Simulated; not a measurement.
# BaAs2Mn2, PBE: a self-consistent calculation at fixed positions

Program: an electronic-structure code (development build), plane waves with its own PAW datasets. The cell is a known structure type with other elements put in, at an estimated volume. It was generated, and needn't be a real material.

## Input

Lengths are in Å, energies in eV and positions fractional. Keys for the starting density, mixing and convergence are left out.

```yaml
crystal:
  lattice:
    - [0.0, 4.1525, 0.0]
    - [4.1525, 0.0, 0.0]
    - [2.07625, 2.07625, -6.71734]
  atoms:
    - { symbol: Ba, position: [0.0, 0.0, 0.0] }
    - { symbol: As, position: [0.357, 0.357, 0.286] }
    - { symbol: As, position: [0.643, 0.643, 0.714] }
    - { symbol: Mn, position: [0.75, 0.25, 0.5] }
    - { symbol: Mn, position: [0.25, 0.75, 0.5] }
kpoints:
  mp_grid: { grid: [5, 5, 3], shift: [0.5, 0.5, 0.5] }
magnetization:
  spin_polarized: false
scf:
  occupations: { method: gaussian, width: 0.044 }
  lower_state_search: "off"
hamiltonian:
  pseudopotentials: { kind: paw }
  xc: pbe
basis:
  ecutwfc: 420
```

## Result

- Free energy: -23460.8955 eV per cell, -4692.1791 eV per atom (its zero depends on the PAW datasets)
- Energy extrapolated to zero smearing: -23460.8856 eV per cell
- Valence electrons: 70
- k-points at the start of the run: 24
- Spin: not polarised

Electrons near each atom are the smooth valence density's integral over a sphere (radii in Å: Ba 1.40, As 1.40, Mn 1.40). The spheres may overlap, only waves up to 11 Å⁻¹ are summed, and the values aren't ionic charges.

| Atom | Electrons |
|---|---|
| Ba 1 | 7.34 |
| As 2 | 14.17 |
| As 3 | 14.17 |
| Mn 4 | 14.40 |
| Mn 5 | 14.40 |

Long-wave Fourier components of the smooth valence density, as its integral over the cell times exp(-iG·r), in electrons:

| h k l | d, Å | Re | Im |
|---|---|---|---|
| 0 0 1 | 6.717 | -26.1 | 0.00 |
| 0 1 0 | 3.967 | -9.52 | 0.00 |
| 0 1 1 | 3.967 | -9.52 | 0.00 |
| 1 0 0 | 3.967 | -9.52 | 0.00 |
| 1 0 1 | 3.967 | -9.52 | 0.00 |
| 0 0 2 | 3.359 | 6.73 | 0.00 |
| 0 1 2 | 3.045 | 21.7 | 0.00 |
| 0 1 -1 | 3.045 | 21.7 | 0.00 |
| 1 0 2 | 3.045 | 21.7 | 0.00 |
| 1 0 -1 | 3.045 | 21.7 | 0.00 |
| 1 1 1 | 2.936 | 2.69 | 0.00 |
| 1 -1 0 | 2.936 | 2.69 | 0.00 |
| 1 1 0 | 2.691 | 17.9 | 0.00 |
| 1 1 2 | 2.691 | 17.9 | 0.00 |

This state isn't known to be the ground state.
